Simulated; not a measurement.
# Rb3IrMn2F12, LDA: a self-consistent calculation at fixed positions

Program: an electronic-structure code (development build), plane waves with its own PAW datasets. The cell is a crystal's, with a point defect. It was generated, and needn't be a real material.

## Input

Lengths are in Å, energies in eV and positions fractional. Keys for the starting density, mixing and convergence are left out.

```yaml
crystal:
  lattice:
    - [-3.945752, -0.016125, 3.956695]
    - [4.075633, -0.017865, 4.086575]
    - [-0.001739, 8.059266, -0.03399]
  atoms:
    - { symbol: Rb, position: [0.026169, 0.520381, 0.254985] }
    - { symbol: Rb, position: [0.461363, 0.012659, 0.740023] }
    - { symbol: Ir, position: [0.010972, 0.516253, 0.731352] }
    - { symbol: Rb, position: [0.511951, 0.9787, 0.238188] }
    - { symbol: Mn, position: [0.997369, 0.001709, 0.99592] }
    - { symbol: Mn, position: [0.53243, 0.493945, 0.512803] }
    - { symbol: F, position: [0.29828, 0.702985, 0.522728] }
    - { symbol: F, position: [0.801375, 0.197673, 0.997149] }
    - { symbol: F, position: [0.036845, 0.01026, 0.208778] }
    - { symbol: F, position: [0.48076, 0.507813, 0.701969] }
    - { symbol: F, position: [0.203093, 0.798067, 0.977657] }
    - { symbol: F, position: [0.694804, 0.289332, 0.493043] }
    - { symbol: F, position: [0.027668, 0.988915, 0.809024] }
    - { symbol: F, position: [0.499574, 0.545416, 0.271631] }
    - { symbol: F, position: [0.205278, 0.187173, 0.994186] }
    - { symbol: F, position: [0.708738, 0.745359, 0.497064] }
    - { symbol: F, position: [0.309405, 0.290763, 0.501985] }
    - { symbol: F, position: [0.810946, 0.768562, 0.028563] }
kpoints:
  mp_grid: { grid: [3, 3, 3], shift: [0.0, 0.5, 0.0] }
magnetization:
  spin_polarized: false
scf:
  occupations: { method: fermi_dirac, width: 0.0215 }
  lower_state_search: "off"
hamiltonian:
  pseudopotentials: { kind: paw }
  xc: lda
basis:
  ecutwfc: 420
```

## Result

- Free energy: -38377.0043 eV per cell, -2132.0558 eV per atom (its zero depends on the PAW datasets)
- Energy extrapolated to zero smearing: -38376.9812 eV per cell
- Valence electrons: 158
- k-points at the start of the run: 14
- Spin: not polarised

Electrons near each atom are the smooth valence density's integral over a sphere (radii in Å: Rb 1.40, Ir 1.40, Mn 1.40, F 0.96). The spheres may overlap, only waves up to 11 Å⁻¹ are summed, and the values aren't ionic charges.

| Atom | Electrons |
|---|---|
| Rb 1 | 7.48 |
| Rb 2 | 7.52 |
| Ir 3 | 15.29 |
| Rb 4 | 7.51 |
| Mn 5 | 21.27 |
| Mn 6 | 19.68 |
| F 7 | 6.73 |
| F 8 | 6.87 |
| F 9 | 6.77 |
| F 10 | 6.88 |
| F 11 | 6.83 |
| F 12 | 6.99 |
| F 13 | 6.97 |
| F 14 | 6.68 |
| F 15 | 6.88 |
| F 16 | 6.72 |
| F 17 | 6.76 |
| F 18 | 6.75 |

Long-wave Fourier components of the smooth valence density, as its integral over the cell times exp(-iG·r), in electrons:

| h k l | d, Å | Re | Im |
|---|---|---|---|
| 0 0 1 | 8.059 | -0.78 | 9.22 |
| 0 1 0 | 5.771 | -5.22 | 5.12 |
| 1 0 0 | 5.588 | 7.50 | -4.08 |
| 0 1 -1 | 4.706 | 44.2 | 7.99 |
| 0 1 1 | 4.678 | 46.5 | -7.56 |
| 1 0 -1 | 4.604 | 39.6 | -9.47 |
| 1 0 1 | 4.580 | 50.0 | 3.48 |
| 0 0 2 | 4.029 | 21.7 | -7.01 |
| 1 1 0 | 4.020 | 21.8 | -1.59 |
| 1 -1 0 | 4.009 | 22.3 | -4.31 |
| 1 1 -1 | 3.609 | 5.81 | 0.85 |
| 1 -1 1 | 3.590 | 6.93 | -8.32 |
| 1 -1 -1 | 3.589 | -1.25 | 6.94 |
| 1 1 1 | 3.585 | 1.14 | -5.12 |

This state isn't known to be the ground state.
